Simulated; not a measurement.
# Ag2Sb2Mg2, PBE: a self-consistent calculation at fixed positions

Program: an electronic-structure code (development build), plane waves with its own PAW datasets. The cell is a crystal's, with a point defect. It was generated, and needn't be a real material.

## Input

Lengths are in Å, energies in eV and positions fractional. Keys for the starting density, mixing and convergence are left out.

```yaml
crystal:
  lattice:
    - [4.46996, 0.00756, -0.016322]
    - [0.00756, 4.492706, -0.020351]
    - [-0.025443, -0.031722, 6.994663]
  atoms:
    - { symbol: Ag, position: [0.242819, 0.280743, 0.748681] }
    - { symbol: Sb, position: [0.711901, 0.789937, 0.256617] }
    - { symbol: Ag, position: [0.761003, 0.227536, 0.030447] }
    - { symbol: Sb, position: [0.175534, 0.786005, 0.033606] }
    - { symbol: Mg, position: [0.246431, 0.297533, 0.387386] }
    - { symbol: Mg, position: [0.802416, 0.732515, 0.680319] }
kpoints:
  mp_grid: { grid: [4, 4, 3], shift: [0.5, 0.0, 0.0] }
magnetization:
  spin_polarized: false
scf:
  occupations: { method: methfessel_paxton, width: 0.0104 }
  lower_state_search: "off"
hamiltonian:
  pseudopotentials: { kind: paw }
  xc: pbe
basis:
  ecutwfc: 420
```

## Result

- Free energy: -31996.2279 eV per cell, -5332.7047 eV per atom (its zero depends on the PAW datasets)
- Energy extrapolated to zero smearing: -31996.2279 eV per cell
- Valence electrons: 88
- k-points at the start of the run: 24
- Spin: not polarised

Electrons near each atom are the smooth valence density's integral over a sphere (radii in Å: Ag 1.40, Sb 1.40, Mg 1.40). The spheres may overlap, only waves up to 11 Å⁻¹ are summed, and the values aren't ionic charges.

| Atom | Electrons |
|---|---|
| Ag 1 | 18.05 |
| Sb 2 | 13.34 |
| Ag 3 | 18.18 |
| Sb 4 | 13.26 |
| Mg 5 | 8.84 |
| Mg 6 | 8.75 |

Long-wave Fourier components of the smooth valence density, as the integral over the cell of the density times exp(-iG·r), in electrons:

| h k l | d, Å | Re | Im |
|---|---|---|---|
| 0 0 1 | 6.994 | 18.6 | 0.42 |
| 0 1 0 | 4.492 | 1.30 | -8.17 |
| 1 0 0 | 4.470 | 7.07 | 0.44 |
| 0 1 -1 | 3.796 | -5.83 | 3.58 |
| 1 0 -1 | 3.779 | -9.37 | 3.44 |
| 0 1 1 | 3.764 | 18.4 | -7.60 |
| 1 0 1 | 3.754 | 18.3 | 11.7 |
| 0 0 2 | 3.497 | -5.45 | -7.10 |
| 1 1 0 | 3.174 | -14.1 | 8.79 |
| 1 -1 0 | 3.163 | 14.3 | 3.47 |
| 1 1 -1 | 2.903 | 29.9 | 10.2 |
| 1 -1 1 | 2.884 | -21.7 | 5.93 |
| 1 -1 -1 | 2.881 | -30.8 | -12.8 |
| 1 1 1 | 2.878 | 27.2 | -8.61 |

This state isn't known to be the ground state.
